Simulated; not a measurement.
# CaSnSi2O6, PBE: a self-consistent calculation at fixed positions

Program: an electronic-structure code (development build), plane waves with its own PAW datasets. The cell is a known structure type with other elements put in, then strained and with its atoms displaced. It was generated, and needn't be a real material.

## Input

Lengths are in Å, energies in eV and positions fractional. Keys for the starting density, mixing and convergence are left out.

```yaml
crystal:
  lattice:
    - [2.575956, 4.55376, 0.015671]
    - [-2.422139, 4.464954, 0.011147]
    - [-2.46842, 1.475795, 5.633455]
  atoms:
    - { symbol: Ca, position: [0.002131, 0.002512, 4.5e-05] }
    - { symbol: Sn, position: [0.499693, 0.999348, 0.501249] }
    - { symbol: Si, position: [0.235961, 0.522562, 0.714768] }
    - { symbol: Si, position: [0.765497, 0.478587, 0.275875] }
    - { symbol: O, position: [0.50681, 0.221419, 0.722631] }
    - { symbol: O, position: [0.278488, 0.781259, 0.727297] }
    - { symbol: O, position: [0.950135, 0.543834, 0.724899] }
    - { symbol: O, position: [0.493208, 0.785871, 0.274346] }
    - { symbol: O, position: [0.724249, 0.2185, 0.273908] }
    - { symbol: O, position: [0.057366, 0.443712, 0.2754] }
kpoints:
  mp_grid: { grid: [4, 5, 3], shift: [0.0, 0.0, 0.5] }
magnetization:
  spin_polarized: false
scf:
  occupations: { method: fermi_dirac, width: 0.0374 }
  lower_state_search: "off"
hamiltonian:
  pseudopotentials: { kind: paw }
  xc: pbe
basis:
  ecutwfc: 420
```

## Result

- Free energy: -12518.0977 eV per cell, -1251.8098 eV per atom (its zero depends on the PAW datasets)
- Energy extrapolated to zero smearing: -12518.0976 eV per cell
- Valence electrons: 68
- k-points at the start of the run: 31
- Spin: not polarised

Electrons near each atom are the smooth valence density's integral over a sphere (radii in Å: Ca 1.40, Sn 1.40, Si 1.40, O 0.95). The spheres may overlap, only waves up to 11 Å⁻¹ are summed, and the values aren't ionic charges.

| Atom | Electrons |
|---|---|
| Ca 1 | 8.39 |
| Sn 2 | 12.61 |
| Si 3 | 9.12 |
| Si 4 | 9.05 |
| O 5 | 6.03 |
| O 6 | 5.95 |
| O 7 | 5.99 |
| O 8 | 5.99 |
| O 9 | 5.97 |
| O 10 | 5.99 |

Long-wave Fourier components of the smooth valence density, as its integral over the cell times exp(-iG·r), in electrons:

| h k l | d, Å | Re | Im |
|---|---|---|---|
| 0 0 1 | 5.631 | -9.72 | 0.05 |
| 1 1 0 | 4.348 | -5.49 | -0.48 |
| 1 0 0 | 4.295 | -5.30 | -0.33 |
| 0 1 1 | 4.175 | -5.31 | -0.23 |
| 1 1 1 | 3.986 | 7.53 | -0.17 |
| 1 0 -1 | 3.920 | 7.27 | 0.10 |
| 0 1 0 | 3.834 | 7.42 | -0.49 |
| 1 1 -1 | 3.073 | 22.1 | -0.39 |
| 1 0 1 | 3.065 | 22.0 | -0.09 |
| 0 1 2 | 3.018 | 21.2 | 0.29 |
| 0 0 2 | 2.816 | -13.7 | -0.31 |
| 1 1 2 | 2.711 | 1.61 | 0.16 |
| 1 0 -2 | 2.682 | 1.25 | -0.19 |
| 0 1 -1 | 2.656 | 1.42 | 0.29 |

This state isn't known to be the ground state.
